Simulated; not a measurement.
# Cu2Si4, a composed functional: a self-consistent calculation at fixed positions

Program: an electronic-structure code (development build), plane waves with its own PAW datasets. The cell is a known structure type with other elements put in, at an estimated volume. It was generated, and needn't be a real material.

## Input

Lengths are in Å, energies in eV and positions fractional. Keys for the starting density, mixing and convergence are left out.

```yaml
crystal:
  lattice:
    - [-4.033273, 2.34162, 0.0]
    - [0.0, 2.34162, 4.171861]
    - [4.033273, 2.34162, 0.0]
  atoms:
    - { symbol: Cu, position: [0.0, 0.0, 0.0], spin: 1.0 }
    - { symbol: Cu, position: [0.75, 0.5, 0.25], spin: 1.0 }
    - { symbol: Si, position: [0.66328, 0.0, 0.33672] }
    - { symbol: Si, position: [0.33672, 0.0, 0.66328] }
    - { symbol: Si, position: [0.08672, 0.5, 0.91328] }
    - { symbol: Si, position: [0.41328, 0.5, 0.58672] }
kpoints:
  mp_grid: { grid: [3, 3, 3], shift: [0, 0, 0] }
magnetization:
  spin_polarized: true
scf:
  occupations: { method: fermi_dirac, width: 0.1183 }
hamiltonian:
  pseudopotentials: { kind: paw }
  xc:
    exchange: hjs_pbesol
    correlation: pbesol
    exx: { coeff: 0.214, omega: 0.285 }
basis:
  ecutwfc: 420
```

## Result

The hybrid ran on the mesh above. Its free energy and density were then corrected to a 5×4×5 mesh, by adding the change that a PBEsol run showed between the two meshes.

- Free energy: -15693.3468 eV per cell, -2615.5578 eV per atom (its zero depends on the PAW datasets)
- Valence electrons: 54
- k-points at the start of the run: 8
- Spin: collinear, with every site's spin moment under 0.01 μB

Electrons near each atom are the smooth valence density's integral over a sphere (radii in Å: Cu 1.40, Si 1.40). The spheres may overlap, only waves up to 11 Å⁻¹ are summed, and the values aren't ionic charges.

| Atom | Electrons |
|---|---|
| Cu 1 | 18.88 |
| Cu 2 | 18.88 |
| Si 3 | 3.52 |
| Si 4 | 3.52 |
| Si 5 | 3.52 |
| Si 6 | 3.52 |

Long-wave Fourier components of the smooth valence density, as its integral over the cell times exp(-iG·r), in electrons:

| h k l | d, Å | Re | Im |
|---|---|---|---|
| 0 0 1 | 3.644 | 14.0 | -14.0 |
| 0 1 1 | 3.644 | 14.0 | 14.0 |
| 1 0 0 | 3.644 | 14.0 | 14.0 |
| 1 1 0 | 3.644 | 14.0 | -14.0 |
| 1 1 -1 | 2.900 | 27.0 | 0.00 |
| 1 -1 -1 | 2.900 | 27.0 | 0.00 |
| 0 1 -1 | 2.293 | 12.3 | -12.3 |
| 0 2 1 | 2.293 | 12.3 | -12.3 |
| 1 2 0 | 2.293 | 12.3 | 12.3 |
| 1 -1 0 | 2.293 | 12.3 | -12.3 |
| 1 0 -2 | 2.246 | 12.9 | -12.9 |
| 1 -1 -2 | 2.246 | 12.9 | 12.9 |
| 2 0 -1 | 2.246 | 12.9 | -12.9 |
| 2 1 -1 | 2.246 | 12.9 | 12.9 |

This state isn't known to be the ground state.
